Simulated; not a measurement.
# Tl3PS3, a composed functional: a self-consistent calculation at fixed positions

Program: an electronic-structure code (development build), plane waves with its own PAW datasets. The cell is a known structure type with other elements put in, then strained and with its atoms displaced. It was generated, and needn't be a real material.

## Input

Lengths are in Å, energies in eV and positions fractional. Keys for the starting density, mixing and convergence are left out.

```yaml
crystal:
  lattice:
    - [6.259401, 0.084247, 0.145595]
    - [-1.630631, 5.9538, -0.05937]
    - [-1.61242, -2.290709, 5.333112]
  atoms:
    - { symbol: Tl, position: [0.023146, 0.016925, 0.605003] }
    - { symbol: Tl, position: [0.592174, 0.946819, 0.97593] }
    - { symbol: Tl, position: [0.997707, 0.641446, 0.027717] }
    - { symbol: P, position: [0.46098, 0.45598, 0.419356] }
    - { symbol: S, position: [0.461429, 0.433193, 0.096131] }
    - { symbol: S, position: [0.046873, 0.425969, 0.413603] }
    - { symbol: S, position: [0.429665, 0.115454, 0.489476] }
kpoints:
  mp_grid: { grid: [2, 2, 2], shift: [0, 0, 0] }
magnetization:
  spin_polarized: false
scf:
  occupations: { method: fermi_dirac }
hamiltonian:
  pseudopotentials: { kind: paw }
  xc: { exchange: pbe, correlation: pbe, exx: { coeff: 0.328 } }
basis:
  ecutwfc: 420
```

## Result

The hybrid ran on the mesh above. Its free energy and density were then corrected to a 3×4×4 mesh, by adding the change that a PBE run showed between the two meshes.

- Free energy: -37801.0436 eV per cell, -5400.1491 eV per atom (its zero depends on the PAW datasets)
- Valence electrons: 62
- k-points at the start of the run: 8
- Spin: not polarised

Electrons near each atom are the smooth valence density's integral over a sphere (radii in Å: Tl 1.40, P 1.39, S 1.32). The spheres may overlap, only waves up to 11 Å⁻¹ are summed, and the values aren't ionic charges.

| Atom | Electrons |
|---|---|
| Tl 1 | 11.16 |
| Tl 2 | 11.11 |
| Tl 3 | 11.12 |
| P 4 | 4.79 |
| S 5 | 5.56 |
| S 6 | 5.15 |
| S 7 | 5.29 |

Long-wave Fourier components of the smooth valence density, as its integral over the cell times exp(-iG·r), in electrons:

| h k l | d, Å | Re | Im |
|---|---|---|---|
| 1 0 0 | 5.663 | 4.23 | -1.08 |
| 0 1 0 | 5.495 | 5.12 | 2.20 |
| 0 0 1 | 5.361 | 4.07 | -0.99 |
| 0 1 -1 | 4.924 | -3.90 | 1.33 |
| 1 -1 0 | 4.913 | 0.39 | -2.22 |
| 1 0 -1 | 4.851 | -4.83 | 4.33 |
| 1 1 -1 | 3.731 | -16.4 | 6.14 |
| 1 -1 1 | 3.700 | -13.6 | 4.61 |
| 1 -1 -1 | 3.549 | -10.8 | -2.62 |
| 1 1 0 | 3.387 | -6.91 | 9.16 |
| 1 0 1 | 3.343 | -6.53 | 10.7 |
| 0 1 1 | 3.252 | -4.83 | 21.3 |
| 2 -1 0 | 2.987 | -2.55 | -9.25 |
| 2 0 -1 | 2.981 | -1.23 | -4.85 |

This state isn't known to be the ground state.
